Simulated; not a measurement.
# Ag4Rb2, a composed functional: a self-consistent calculation at fixed positions

Program: an electronic-structure code (development build), plane waves with its own PAW datasets. The cell is disordered. It was generated, and needn't be a real material.

## Input

Lengths are in Å, energies in eV and positions fractional. Keys for the starting density, mixing and convergence are left out.

```yaml
crystal:
  lattice:
    - [5.33442, 0.594948, 1.155504]
    - [0.013988, 6.759966, -0.552133]
    - [0.406211, -0.650102, 5.382602]
  atoms:
    - { symbol: Ag, position: [0.748857, 0.343845, 0.783772] }
    - { symbol: Ag, position: [0.630907, 0.447763, 0.337091] }
    - { symbol: Ag, position: [0.322077, 0.211331, 0.093936] }
    - { symbol: Ag, position: [0.060757, 0.56453, 0.482249] }
    - { symbol: Rb, position: [0.630301, 0.944274, 0.419508] }
    - { symbol: Rb, position: [0.280578, 0.727667, 0.96197] }
kpoints:
  mp_grid: { grid: [4, 3, 4], shift: [0.5, 0.0, 0.0] }
magnetization:
  spin_polarized: false
scf:
  occupations: { method: fermi_dirac }
  lower_state_search: "off"
hamiltonian:
  pseudopotentials: { kind: paw }
  xc: { exchange: { rpbe: 0.3, slater: 0.7 }, correlation: lyp }
basis:
  ecutwfc: 420
```

## Result

- Free energy: -36181.3043 eV per cell, -6030.2174 eV per atom (its zero depends on the PAW datasets)
- Energy extrapolated to zero smearing: -36181.2626 eV per cell
- Valence electrons: 94
- k-points at the start of the run: 24
- Spin: not polarised

Electrons near each atom are the smooth valence density's integral over a sphere (radii in Å: Ag 1.40, Rb 1.40). The spheres may overlap, only waves up to 11 Å⁻¹ are summed, and the values aren't ionic charges.

| Atom | Electrons |
|---|---|
| Ag 1 | 17.98 |
| Ag 2 | 18.00 |
| Ag 3 | 17.97 |
| Ag 4 | 18.01 |
| Rb 5 | 7.46 |
| Rb 6 | 7.48 |

Long-wave Fourier components of the smooth valence density, as its integral over the cell times exp(-iG·r), in electrons:

| h k l | d, Å | Re | Im |
|---|---|---|---|
| 0 1 0 | 6.566 | -32.0 | -20.3 |
| 1 0 0 | 5.226 | -9.06 | 5.89 |
| 0 0 1 | 5.093 | -7.11 | -10.5 |
| 0 1 -1 | 4.576 | 17.4 | -15.7 |
| 1 1 0 | 4.438 | 1.14 | 0.72 |
| 1 0 1 | 4.339 | -22.4 | -5.14 |
| 1 -1 0 | 3.811 | -16.6 | -24.6 |
| 1 -1 1 | 3.744 | 8.34 | -26.2 |
| 0 1 1 | 3.633 | 16.6 | -13.0 |
| 1 1 1 | 3.508 | 8.82 | 5.11 |
| 0 2 0 | 3.283 | 1.98 | 6.10 |
| 1 0 -1 | 3.207 | -1.32 | -25.1 |
| 1 1 -1 | 3.204 | -2.67 | -19.4 |
| 0 2 -1 | 3.111 | -23.8 | 9.88 |

This state isn't known to be the ground state.
